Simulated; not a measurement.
# C4La2B4, r2SCAN: a self-consistent calculation at fixed positions

Program: an electronic-structure code (development build), plane waves with its own PAW datasets. The cell is strained, with displaced atoms. It was generated, and needn't be a real material.

## Input

Lengths are in Å, energies in eV and positions fractional. Keys for the starting density, mixing and convergence are left out.

```yaml
crystal:
  lattice:
    - [3.831006, 0.026829, 0.034224]
    - [0.026829, 3.724941, -0.002918]
    - [0.070956, -0.006049, 7.799208]
  atoms:
    - { symbol: C, position: [0.169348, 0.504386, 0.241656] }
    - { symbol: C, position: [0.492748, 0.810599, 0.741863] }
    - { symbol: C, position: [0.829612, 0.499536, 0.255749] }
    - { symbol: C, position: [0.484781, 0.169406, 0.753477] }
    - { symbol: La, position: [0.004646, 0.016871, 0.013923] }
    - { symbol: La, position: [0.982917, 0.023769, 0.487165] }
    - { symbol: B, position: [0.526896, 0.237866, 0.243977] }
    - { symbol: B, position: [0.221733, 0.49315, 0.736997] }
    - { symbol: B, position: [0.505427, 0.791276, 0.248556] }
    - { symbol: B, position: [0.755325, 0.498775, 0.734937] }
kpoints:
  mp_grid: { grid: [5, 5, 3], shift: [0.5, 0.5, 0.0] }
magnetization:
  spin_polarized: false
scf:
  occupations: { method: fermi_dirac, width: 0.0545 }
  lower_state_search: "off"
hamiltonian:
  pseudopotentials: { kind: paw }
  xc: r2scan
basis:
  ecutwfc: 500
```

## Result

- Free energy: -14164.7176 eV per cell, -1416.4718 eV per atom (its zero depends on the PAW datasets)
- Energy extrapolated to zero smearing: -14164.6999 eV per cell
- Valence electrons: 50
- k-points at the start of the run: 38
- Spin: not polarised

Electrons near each atom are the smooth valence density's integral over a sphere (radii in Å: C 1.06, La 1.40, B 1.15). The spheres may overlap, only waves up to 11 Å⁻¹ are summed, and the values aren't ionic charges.

| Atom | Electrons |
|---|---|
| C 1 | 4.60 |
| C 2 | 4.66 |
| C 3 | 4.77 |
| C 4 | 4.61 |
| La 5 | 8.36 |
| La 6 | 8.38 |
| B 7 | 3.70 |
| B 8 | 3.61 |
| B 9 | 3.50 |
| B 10 | 3.63 |

Long-wave Fourier components of the smooth valence density, as the integral over the cell of the density times exp(-iG·r), in electrons:

| h k l | d, Å | Re | Im |
|---|---|---|---|
| 0 0 1 | 7.798 | -0.41 | -1.57 |
| 0 0 2 | 3.899 | -7.84 | -1.21 |
| 1 0 0 | 3.830 | 5.06 | 0.47 |
| 0 1 0 | 3.725 | 4.61 | -1.36 |
| 1 0 1 | 3.463 | 0.75 | -5.88 |
| 1 0 -1 | 3.414 | -0.76 | 3.99 |
| 0 1 -1 | 3.363 | 0.43 | -2.73 |
| 0 1 1 | 3.359 | 0.10 | 2.68 |
| 1 0 2 | 2.757 | 10.8 | 0.36 |
| 1 0 -2 | 2.708 | 11.2 | 0.16 |
| 0 1 -2 | 2.696 | 10.5 | -1.23 |
| 0 1 2 | 2.691 | 10.9 | -0.47 |
| 1 1 0 | 2.689 | 1.80 | -0.78 |
| 1 -1 0 | 2.651 | 1.43 | 0.98 |

This state isn't known to be the ground state.
